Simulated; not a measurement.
# Sn3Sm, PBE: a self-consistent calculation at fixed positions

Program: an electronic-structure code (development build), plane waves with its own PAW datasets. The cell is a known structure type with other elements put in, then strained and with its atoms displaced. It was generated, and needn't be a real material.

## Input

Lengths are in Å, energies in eV and positions fractional. Keys for the starting density, mixing and convergence are left out.

```yaml
crystal:
  lattice:
    - [4.693354, 0.084729, 0.002394]
    - [0.084729, 4.9115, -0.007986]
    - [0.002394, -0.007986, 4.726692]
  atoms:
    - { symbol: Sn, position: [0.020642, 0.490445, 0.512557] }
    - { symbol: Sn, position: [0.524199, 0.00242, 0.50651] }
    - { symbol: Sn, position: [0.476637, 0.502749, 0.006885] }
    - { symbol: Sm, position: [0.986297, 0.992398, 0.994006] }
kpoints:
  mp_grid: { grid: [4, 4, 4], shift: [0.0, 0.0, 0.5] }
magnetization:
  spin_polarized: false
scf:
  occupations: { method: fermi_dirac }
  lower_state_search: "off"
hamiltonian:
  pseudopotentials: { kind: paw }
  xc: pbe
basis:
  ecutwfc: 420
```

## Result

- Free energy: -26314.8439 eV per cell, -6578.7110 eV per atom (its zero depends on the PAW datasets)
- Energy extrapolated to zero smearing: -26314.4644 eV per cell
- Valence electrons: 58
- k-points at the start of the run: 32
- Spin: not polarised

Electrons near each atom are the smooth valence density's integral over a sphere (radii in Å: Sn 1.40, Sm 1.40). The spheres may overlap, only waves up to 11 Å⁻¹ are summed, and the values aren't ionic charges.

| Atom | Electrons |
|---|---|
| Sn 1 | 12.19 |
| Sn 2 | 12.20 |
| Sn 3 | 12.19 |
| Sm 4 | 13.72 |

Long-wave Fourier components of the smooth valence density, as its integral over the cell times exp(-iG·r), in electrons:

| h k l | d, Å | Re | Im |
|---|---|---|---|
| 0 1 0 | 4.909 | 1.19 | -0.05 |
| 0 0 1 | 4.727 | 1.14 | 1.30 |
| 1 0 0 | 4.691 | 1.21 | -0.30 |
| 1 1 0 | 3.453 | 0.65 | 4.64 |
| 0 1 -1 | 3.411 | 0.55 | 0.87 |
| 0 1 1 | 3.399 | 0.62 | 1.72 |
| 1 -1 0 | 3.333 | 0.68 | 4.70 |
| 1 0 1 | 3.332 | 0.57 | 0.41 |
| 1 0 -1 | 3.328 | 0.68 | -1.75 |
| 1 1 -1 | 2.790 | 30.7 | 1.19 |
| 1 1 1 | 2.786 | 30.4 | -0.66 |
| 1 -1 1 | 2.728 | 29.7 | -1.80 |
| 1 -1 -1 | 2.720 | 29.8 | 0.00 |
| 0 2 0 | 2.455 | 26.9 | 1.02 |

This state isn't known to be the ground state.
